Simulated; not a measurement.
# BW, PBE: a self-consistent calculation at fixed positions

Program: an electronic-structure code (development build), plane waves with its own PAW datasets. The system is an isolated atom, molecule or cluster in a periodic box.

## Input

Lengths are in Å, energies in eV and positions fractional. Keys for the starting density, mixing and convergence are left out.

```yaml
crystal:
  lattice:
    - [8.8414, 0.0, 0.0]
    - [0.0, 7.57709, 0.0]
    - [0.0, 0.0, 9.031006]
  atoms:
    - { symbol: B, position: [0.373043, 0.0851, 0.040898] }
    - { symbol: W, position: [0.399599, 0.856323, 0.74472] }
kpoints:
  mp_grid: { grid: [1, 1, 1], shift: [0.0, 0.0, 0.0] }
magnetization:
  spin_polarized: false
scf:
  occupations: { method: fermi_dirac }
  lower_state_search: "off"
hamiltonian:
  pseudopotentials: { kind: paw }
  xc: pbe
basis:
  ecutwfc: 420
```

## Result

- Free energy: -10525.1110 eV per cell, -5262.5555 eV per atom (its zero depends on the PAW datasets)
- Energy extrapolated to zero smearing: -10524.7883 eV per cell
- Valence electrons: 17
- k-points at the start of the run: 1
- Spin: not polarised

Electrons near each atom are the smooth valence density's integral over a sphere (radii in Å: B 1.15, W 1.40). The spheres may overlap, only waves up to 11 Å⁻¹ are summed, and the values aren't ionic charges.

| Atom | Electrons |
|---|---|
| B 1 | 1.86 |
| W 2 | 11.77 |

Long-wave Fourier components of the smooth valence density, as its integral over the cell times exp(-iG·r), in electrons:

| h k l | d, Å | Re | Im |
|---|---|---|---|
| 0 0 1 | 9.031 | 2.19 | 12.2 |
| 1 0 0 | 8.841 | -12.2 | -9.44 |
| 0 1 0 | 7.577 | 9.88 | 8.37 |
| 1 0 1 | 6.318 | 5.16 | -10.5 |
| 1 0 -1 | 6.318 | -7.83 | 7.63 |
| 0 1 1 | 5.805 | -7.58 | 5.29 |
| 0 1 -1 | 5.805 | 10.9 | -7.96 |
| 1 1 0 | 5.753 | -2.67 | -11.9 |
| 1 -1 0 | 5.753 | -11.5 | 0.79 |
| 1 1 1 | 4.852 | 8.53 | -0.15 |
| 1 1 -1 | 4.852 | -12.3 | -0.31 |
| 1 -1 1 | 4.852 | -3.48 | -12.0 |
| 1 -1 -1 | 4.852 | 3.10 | 8.10 |
| 0 0 2 | 4.516 | -8.51 | -1.49 |

This state isn't known to be the ground state.
